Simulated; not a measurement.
# Sn2YbMg2, a composed functional: a self-consistent calculation at fixed positions

Program: an electronic-structure code (development build), plane waves with its own PAW datasets. The cell is a known structure type with other elements put in, then strained and with its atoms displaced. It was generated, and needn't be a real material.

## Input

Lengths are in Å, energies in eV and positions fractional. Keys for the starting density, mixing and convergence are left out.

```yaml
crystal:
  lattice:
    - [4.691331, -0.001049, 0.005397]
    - [-2.346574, 4.1073, -0.001531]
    - [0.008751, 0.002186, 7.590345]
  atoms:
    - { symbol: Sn, position: [0.665145, 0.306436, 0.257289] }
    - { symbol: Sn, position: [0.382725, 0.77638, 0.761543] }
    - { symbol: Yb, position: [0.963808, 0.958926, 0.005174] }
    - { symbol: Mg, position: [0.635721, 0.337382, 0.588007] }
    - { symbol: Mg, position: [0.285888, 0.660589, 0.359845] }
kpoints:
  mp_grid: { grid: [5, 5, 3], shift: [0.0, 0.5, 0.0] }
magnetization:
  spin_polarized: false
scf:
  occupations: { method: gaussian, width: 0.011 }
  lower_state_search: "off"
hamiltonian:
  pseudopotentials: { kind: paw }
  xc: { exchange: { b88: 0.79, pbe: 0.21 }, correlation: pbesol }
basis:
  ecutwfc: 420
```

## Result

- Free energy: -29790.2274 eV per cell, -5958.0455 eV per atom (its zero depends on the PAW datasets)
- Energy extrapolated to zero smearing: -29790.2273 eV per cell
- Valence electrons: 72
- k-points at the start of the run: 38
- Spin: not polarised

Electrons near each atom are the smooth valence density's integral over a sphere (radii in Å: Sn 1.40, Yb 1.40, Mg 1.40). The spheres may overlap, only waves up to 11 Å⁻¹ are summed, and the values aren't ionic charges.

| Atom | Electrons |
|---|---|
| Sn 1 | 12.49 |
| Sn 2 | 12.34 |
| Yb 3 | 21.97 |
| Mg 4 | 9.02 |
| Mg 5 | 8.96 |

Long-wave Fourier components of the smooth valence density, as its integral over the cell times exp(-iG·r), in electrons:

| h k l | d, Å | Re | Im |
|---|---|---|---|
| 0 0 1 | 7.590 | 8.77 | -3.04 |
| 0 1 0 | 4.107 | 8.16 | 5.31 |
| 1 -1 0 | 4.074 | -3.52 | -4.18 |
| 1 0 0 | 4.073 | -1.29 | 4.51 |
| 0 0 2 | 3.795 | 1.02 | 1.84 |
| 0 1 1 | 3.613 | 14.0 | 12.5 |
| 0 1 -1 | 3.611 | 33.3 | 1.80 |
| 1 -1 1 | 3.592 | 17.9 | 3.93 |
| 1 0 1 | 3.592 | 28.4 | -0.99 |
| 1 -1 -1 | 3.587 | 28.2 | 1.98 |
| 1 0 -1 | 3.585 | 16.7 | 7.12 |
| 0 1 2 | 2.788 | 4.58 | -1.49 |
| 0 1 -2 | 2.787 | 26.7 | 1.45 |
| 1 0 2 | 2.780 | 34.3 | 5.97 |

This state isn't known to be the ground state.
